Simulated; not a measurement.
# Hf4I4Br4, r2SCAN: a self-consistent calculation at fixed positions

Program: an electronic-structure code (development build), plane waves with its own PAW datasets. The cell is a known structure type with other elements put in, at an estimated volume. It was generated, and needn't be a real material.

## Input

Lengths are in Å, energies in eV and positions fractional. Keys for the starting density, mixing and convergence are left out.

```yaml
crystal:
  lattice:
    - [8.026923, 0.0, 0.0]
    - [0.0, 4.544848, 0.0]
    - [0.0, 0.0, 9.394769]
  atoms:
    - { symbol: Hf, position: [0.72653, 0.75, 0.37198] }
    - { symbol: Hf, position: [0.77347, 0.25, 0.87198] }
    - { symbol: Hf, position: [0.22653, 0.75, 0.12802] }
    - { symbol: Hf, position: [0.27347, 0.25, 0.62802] }
    - { symbol: I, position: [0.02693, 0.25, 0.33271] }
    - { symbol: I, position: [0.47307, 0.75, 0.83271] }
    - { symbol: I, position: [0.52693, 0.25, 0.16729] }
    - { symbol: I, position: [0.97307, 0.75, 0.66729] }
    - { symbol: Br, position: [0.6442, 0.25, 0.5642] }
    - { symbol: Br, position: [0.8558, 0.75, 0.0642] }
    - { symbol: Br, position: [0.1442, 0.25, 0.9358] }
    - { symbol: Br, position: [0.3558, 0.75, 0.4358] }
kpoints:
  mp_grid: { grid: [3, 4, 2], shift: [0.5, 0.0, 0.5] }
magnetization:
  spin_polarized: false
scf:
  occupations: { method: fermi_dirac }
  lower_state_search: "off"
hamiltonian:
  pseudopotentials: { kind: paw }
  xc: r2scan
basis:
  ecutwfc: 500
```

## Result

- Free energy: -104216.5617 eV per cell, -8684.7135 eV per atom (its zero depends on the PAW datasets)
- Energy extrapolated to zero smearing: -104216.2547 eV per cell
- Valence electrons: 200
- k-points at the start of the run: 6
- Spin: not polarised

Electrons near each atom are the smooth valence density's integral over a sphere (radii in Å: Hf 1.40, I 1.40, Br 1.40). The spheres may overlap, only waves up to 11 Å⁻¹ are summed, and the values aren't ionic charges.

| Atom | Electrons |
|---|---|
| Hf 1 | 23.64 |
| Hf 2 | 23.64 |
| Hf 3 | 23.64 |
| Hf 4 | 23.64 |
| I 5 | 15.07 |
| I 6 | 15.07 |
| I 7 | 15.07 |
| I 8 | 15.07 |
| Br 9 | 6.12 |
| Br 10 | 6.12 |
| Br 11 | 6.12 |
| Br 12 | 6.12 |

Long-wave Fourier components of the smooth valence density, as its integral over the cell times exp(-iG·r), in electrons:

| h k l | d, Å | Re | Im |
|---|---|---|---|
| 1 0 1 | 6.103 | -6.70 | 0.00 |
| 1 0 -1 | 6.103 | -6.70 | 0.00 |
| 0 0 2 | 4.697 | -17.0 | 0.00 |
| 0 1 1 | 4.091 | 21.8 | 0.00 |
| 0 1 -1 | 4.091 | -21.8 | 0.00 |
| 1 0 2 | 4.054 | -63.2 | 0.00 |
| 1 0 -2 | 4.054 | 63.2 | 0.00 |
| 2 0 0 | 4.013 | -34.3 | 0.00 |
| 2 0 1 | 3.691 | -24.1 | 0.00 |
| 2 0 -1 | 3.691 | 24.1 | 0.00 |
| 1 1 1 | 3.645 | 45.8 | 0.00 |
| 1 1 -1 | 3.645 | 45.8 | 0.00 |
| 1 -1 1 | 3.645 | -45.8 | 0.00 |
| 1 -1 -1 | 3.645 | -45.8 | 0.00 |

This state isn't known to be the ground state.
